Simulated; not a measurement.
# In2IBr5, Hartree-Fock: a self-consistent calculation at fixed positions

Program: an electronic-structure code (development build), plane waves with its own PAW datasets. The cell is a crystal's, with a point defect. It was generated, and needn't be a real material.

## Input

Lengths are in Å, energies in eV and positions fractional. Keys for the starting density, mixing and convergence are left out.

```yaml
crystal:
  lattice:
    - [6.681124, 0.022983, -0.115401]
    - [3.320433, -5.647443, -0.090771]
    - [2.278714, -0.028171, -6.238703]
  atoms:
    - { symbol: In, position: [0.149391, 0.68309, 0.989889] }
    - { symbol: In, position: [0.851264, 0.367037, 0.969434] }
    - { symbol: I, position: [0.264898, 0.985768, 0.722537] }
    - { symbol: Br, position: [0.803648, 0.959103, 0.238366] }
    - { symbol: Br, position: [0.929304, 0.687954, 0.734988] }
    - { symbol: Br, position: [0.444265, 0.634985, 0.234321] }
    - { symbol: Br, position: [0.035198, 0.357824, 0.260451] }
    - { symbol: Br, position: [0.573717, 0.343891, 0.767043] }
kpoints:
  mp_grid: { grid: [2, 2, 2], shift: [0, 0, 0] }
magnetization:
  spin_polarized: false
scf:
  occupations: { method: fermi_dirac }
hamiltonian:
  pseudopotentials: { kind: paw }
  xc: hf
total_charge: -1
basis:
  ecutwfc: 420
```

## Result

The hybrid ran on the mesh above. Its free energy and density were then corrected to a 4×3×3 mesh, by adding the change that a PBE run showed between the two meshes.

- Free energy: -32244.6370 eV per cell, -4030.5796 eV per atom (its zero depends on the PAW datasets)
- Valence electrons: 79
- k-points at the start of the run: 8
- Spin: not polarised

Electrons near each atom are the smooth valence density's integral over a sphere (radii in Å: In 1.40, I 1.40, Br 1.40). The spheres may overlap, only waves up to 11 Å⁻¹ are summed, and the values aren't ionic charges.

| Atom | Electrons |
|---|---|
| In 1 | 11.48 |
| In 2 | 11.54 |
| I 3 | 15.29 |
| Br 4 | 6.33 |
| Br 5 | 6.29 |
| Br 6 | 6.26 |
| Br 7 | 6.26 |
| Br 8 | 6.25 |

Long-wave Fourier components of the smooth valence density, as its integral over the cell times exp(-iG·r), in electrons:

| h k l | d, Å | Re | Im |
|---|---|---|---|
| 0 0 1 | 6.198 | 19.8 | 11.6 |
| 0 1 0 | 5.659 | -4.02 | 4.78 |
| 1 0 0 | 5.486 | 13.1 | -7.37 |
| 1 1 0 | 5.437 | 8.89 | -9.79 |
| 1 1 1 | 4.943 | 16.9 | 2.04 |
| 1 0 1 | 4.939 | 20.4 | 0.98 |
| 0 1 1 | 4.204 | -11.7 | 9.57 |
| 0 1 -1 | 4.155 | -12.1 | -7.06 |
| 1 0 -1 | 3.592 | 0.35 | 3.35 |
| 1 1 -1 | 3.563 | -0.78 | 0.87 |
| 2 1 1 | 3.302 | 15.8 | -8.44 |
| 1 -1 0 | 3.243 | -15.4 | -10.9 |
| 1 2 0 | 3.213 | -16.4 | -2.56 |
| 1 1 2 | 3.161 | 3.39 | 7.42 |

This state isn't known to be the ground state.
